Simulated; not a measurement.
# Ni2Pr4As4, a composed functional: a self-consistent calculation at fixed positions

Program: an electronic-structure code (development build), plane waves with its own PAW datasets. The cell is a known structure type with other elements put in, then strained and with its atoms displaced. It was generated, and needn't be a real material.

## Input

Lengths are in Å, energies in eV and positions fractional. Keys for the starting density, mixing and convergence are left out.

```yaml
crystal:
  lattice:
    - [4.46803, 0.067587, -0.002216]
    - [-2.175483, 3.745092, 0.039429]
    - [-0.007455, 0.148893, 14.146077]
  atoms:
    - { symbol: Ni, position: [0.031383, 0.040016, 0.242708] }
    - { symbol: Ni, position: [0.010998, 0.989679, 0.754169] }
    - { symbol: Pr, position: [0.340298, 0.651309, 0.615787] }
    - { symbol: Pr, position: [0.652645, 0.331003, 0.118981] }
    - { symbol: Pr, position: [0.324984, 0.66529, 0.88329] }
    - { symbol: Pr, position: [0.659494, 0.345367, 0.388646] }
    - { symbol: As, position: [0.001618, 0.98619, 0.001993] }
    - { symbol: As, position: [0.992465, 0.995979, 0.504081] }
    - { symbol: As, position: [0.322695, 0.666705, 0.254848] }
    - { symbol: As, position: [0.630184, 0.318984, 0.75486] }
kpoints:
  mp_grid: { grid: [5, 5, 2], shift: [0.5, 0.0, 0.5] }
magnetization:
  spin_polarized: false
scf:
  occupations: { method: fermi_dirac }
  lower_state_search: "off"
hamiltonian:
  pseudopotentials: { kind: paw }
  xc: { exchange: slater, correlation: lda }
basis:
  ecutwfc: 420
```

## Result

- Free energy: -57658.2115 eV per cell, -5765.8211 eV per atom (its zero depends on the PAW datasets)
- Energy extrapolated to zero smearing: -57657.2545 eV per cell
- Valence electrons: 148
- k-points at the start of the run: 25
- Spin: not polarised

Electrons near each atom are the smooth valence density's integral over a sphere (radii in Å: Ni 1.38, Pr 1.40, As 1.40). The spheres may overlap, only waves up to 11 Å⁻¹ are summed, and the values aren't ionic charges.

| Atom | Electrons |
|---|---|
| Ni 1 | 17.56 |
| Ni 2 | 17.54 |
| Pr 3 | 10.40 |
| Pr 4 | 10.39 |
| Pr 5 | 10.41 |
| Pr 6 | 10.38 |
| As 7 | 14.12 |
| As 8 | 14.16 |
| As 9 | 14.16 |
| As 10 | 14.19 |

Long-wave Fourier components of the smooth valence density, as its integral over the cell times exp(-iG·r), in electrons:

| h k l | d, Å | Re | Im |
|---|---|---|---|
| 0 0 1 | 14.144 | 0.84 | 0.34 |
| 0 0 2 | 7.072 | -28.8 | -0.15 |
| 0 0 3 | 4.715 | -4.61 | 0.23 |
| 1 0 0 | 3.897 | 24.3 | -6.13 |
| 1 -1 0 | 3.794 | 29.4 | -3.55 |
| 0 1 0 | 3.777 | 26.2 | -2.13 |
| 1 0 1 | 3.766 | -2.69 | -2.65 |
| 1 0 -1 | 3.748 | 5.51 | 1.00 |
| 1 -1 -1 | 3.675 | -5.61 | -3.85 |
| 0 1 1 | 3.668 | 1.45 | 1.38 |
| 1 -1 1 | 3.654 | 5.80 | -0.47 |
| 0 1 -1 | 3.630 | 2.41 | -1.16 |
| 0 0 4 | 3.536 | 46.5 | -2.15 |
| 1 0 2 | 3.427 | 4.30 | 4.89 |

This state isn't known to be the ground state.
